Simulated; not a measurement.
# Co2W2O6, a composed functional: a self-consistent calculation at fixed positions

Program: an electronic-structure code (development build), plane waves with its own PAW datasets. The cell is a known structure type with other elements put in, at an estimated volume. It was generated, and needn't be a real material.

## Input

Lengths are in Å, energies in eV and positions fractional. Keys for the starting density, mixing and convergence are left out.

```yaml
crystal:
  lattice:
    - [5.12744445, 0.0, 0.0]
    - [-2.56372272, 4.44049755, 0.0]
    - [0.0, -2.96032873, 4.72898379]
  atoms:
    - { symbol: Co, position: [0.35732, 0.71464, 0.07196] }
    - { symbol: Co, position: [0.64268, 0.28536, 0.92804] }
    - { symbol: W, position: [0.14748, 0.29496, 0.44244] }
    - { symbol: W, position: [0.85252, 0.70504, 0.55756] }
    - { symbol: O, position: [0.56342, 0.51441, 0.73425] }
    - { symbol: O, position: [0.21984, 0.78326, 0.73425] }
    - { symbol: O, position: [0.95099, 0.17083, 0.73425] }
    - { symbol: O, position: [0.43658, 0.48559, 0.26575] }
    - { symbol: O, position: [0.78016, 0.21674, 0.26575] }
    - { symbol: O, position: [0.04901, 0.82917, 0.26575] }
kpoints:
  mp_grid: { grid: [4, 5, 4], shift: [0.5, 0.5, 0.0] }
magnetization:
  spin_polarized: false
scf:
  occupations: { method: fermi_dirac, width: 0.1125 }
  lower_state_search: "off"
hamiltonian:
  pseudopotentials: { kind: paw }
  xc: { exchange: r2scan, correlation: pbesol }
basis:
  ecutwfc: 500
```

## Result

- Free energy: -34508.0160 eV per cell, -3450.8016 eV per atom (its zero depends on the PAW datasets)
- Energy extrapolated to zero smearing: -34507.8521 eV per cell
- Valence electrons: 98
- k-points at the start of the run: 40
- Spin: not polarised

Electrons near each atom are the smooth valence density's integral over a sphere (radii in Å: Co 1.39, W 1.40, O 0.95). The spheres may overlap, only waves up to 11 Å⁻¹ are summed, and the values aren't ionic charges.

| Atom | Electrons |
|---|---|
| Co 1 | 16.45 |
| Co 2 | 16.45 |
| W 3 | 13.32 |
| W 4 | 13.32 |
| O 5 | 5.85 |
| O 6 | 5.85 |
| O 7 | 5.85 |
| O 8 | 5.85 |
| O 9 | 5.85 |
| O 10 | 5.85 |

Long-wave Fourier components of the smooth valence density, as its integral over the cell times exp(-iG·r), in electrons:

| h k l | d, Å | Re | Im |
|---|---|---|---|
| 0 0 1 | 4.729 | 4.12 | 0.00 |
| 1 0 0 | 4.238 | -4.05 | 0.00 |
| 1 -1 0 | 4.238 | -4.05 | 0.00 |
| 0 1 -1 | 4.238 | -4.05 | 0.00 |
| 1 0 -1 | 3.764 | -14.1 | 0.00 |
| 1 -1 1 | 3.764 | -14.1 | 0.00 |
| 0 1 0 | 3.764 | -14.1 | 0.00 |
| 1 0 1 | 2.771 | -30.7 | 0.00 |
| 1 -1 -1 | 2.771 | -30.7 | 0.00 |
| 0 1 -2 | 2.771 | -30.7 | 0.00 |
| 2 -1 0 | 2.564 | 23.7 | 0.00 |
| 1 1 -1 | 2.564 | 23.7 | 0.00 |
| 1 -2 1 | 2.564 | 23.7 | 0.00 |
| 1 -1 2 | 2.391 | 2.99 | 0.00 |

This state isn't known to be the ground state.
